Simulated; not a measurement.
# Ge4Se8Ga, r2SCAN: a self-consistent calculation at fixed positions

Program: an electronic-structure code (development build), plane waves with its own PAW datasets. The cell is a known structure type with other elements put in, then strained and with its atoms displaced. It was generated, and needn't be a real material.

## Input

Lengths are in Å, energies in eV and positions fractional. Keys for the starting density, mixing and convergence are left out.

```yaml
crystal:
  lattice:
    - [0.079908, 5.215997, 4.981246]
    - [5.378147, -0.060106, 5.121259]
    - [5.418334, 5.396198, -0.100293]
  atoms:
    - { symbol: Ge, position: [0.393283, 0.400768, 0.388439] }
    - { symbol: Ge, position: [0.812367, 0.390203, 0.400162] }
    - { symbol: Ge, position: [0.385648, 0.401353, 0.817994] }
    - { symbol: Ge, position: [0.389688, 0.807475, 0.404963] }
    - { symbol: Se, position: [0.635243, 0.637609, 0.631369] }
    - { symbol: Se, position: [0.093404, 0.636536, 0.635316] }
    - { symbol: Se, position: [0.630886, 0.627111, 0.098945] }
    - { symbol: Se, position: [0.635361, 0.093053, 0.635218] }
    - { symbol: Se, position: [0.124121, 0.131938, 0.140977] }
    - { symbol: Se, position: [0.591662, 0.133106, 0.147867] }
    - { symbol: Se, position: [0.131198, 0.139236, 0.598505] }
    - { symbol: Se, position: [0.129411, 0.600926, 0.130749] }
    - { symbol: Ga, position: [0.007801, 0.996493, 0.995686] }
kpoints:
  mp_grid: { grid: [3, 3, 3], shift: [0.5, 0.0, 0.5] }
magnetization:
  spin_polarized: false
scf:
  occupations: { method: gaussian, width: 0.1127 }
  lower_state_search: "off"
hamiltonian:
  pseudopotentials: { kind: paw }
  xc: r2scan
basis:
  ecutwfc: 500
```

## Result

- Free energy: -64828.3198 eV per cell, -4986.7938 eV per atom (its zero depends on the PAW datasets)
- Energy extrapolated to zero smearing: -64828.3056 eV per cell
- Valence electrons: 197
- k-points at the start of the run: 14
- Spin: not polarised

Electrons near each atom are the smooth valence density's integral over a sphere (radii in Å: Ge 1.40, Se 1.40, Ga 1.40). The spheres may overlap, only waves up to 11 Å⁻¹ are summed, and the values aren't ionic charges.

| Atom | Electrons |
|---|---|
| Ge 1 | 12.85 |
| Ge 2 | 12.83 |
| Ge 3 | 12.79 |
| Ge 4 | 12.84 |
| Se 5 | 15.02 |
| Se 6 | 15.05 |
| Se 7 | 14.99 |
| Se 8 | 14.95 |
| Se 9 | 14.99 |
| Se 10 | 14.97 |
| Se 11 | 15.00 |
| Se 12 | 15.02 |
| Ga 13 | 12.08 |

Long-wave Fourier components of the smooth valence density, as its integral over the cell times exp(-iG·r), in electrons:

| h k l | d, Å | Re | Im |
|---|---|---|---|
| 0 0 1 | 6.197 | -14.4 | -11.8 |
| 0 1 0 | 6.140 | -13.6 | -10.2 |
| 1 1 1 | 6.038 | -11.5 | 9.72 |
| 1 0 0 | 5.920 | -11.3 | -12.0 |
| 0 1 1 | 5.357 | 7.45 | 0.56 |
| 1 0 1 | 5.331 | 11.5 | -0.23 |
| 1 1 0 | 5.097 | 12.1 | -0.12 |
| 1 1 2 | 3.822 | 13.4 | -1.90 |
| 0 1 -1 | 3.772 | 14.3 | 0.02 |
| 1 -1 0 | 3.736 | 13.8 | 1.17 |
| 1 2 1 | 3.708 | 14.2 | -0.91 |
| 1 0 -1 | 3.677 | 13.8 | -2.64 |
| 2 1 1 | 3.602 | 13.4 | 0.63 |
| 1 0 2 | 3.263 | 21.1 | -14.7 |

This state isn't known to be the ground state.
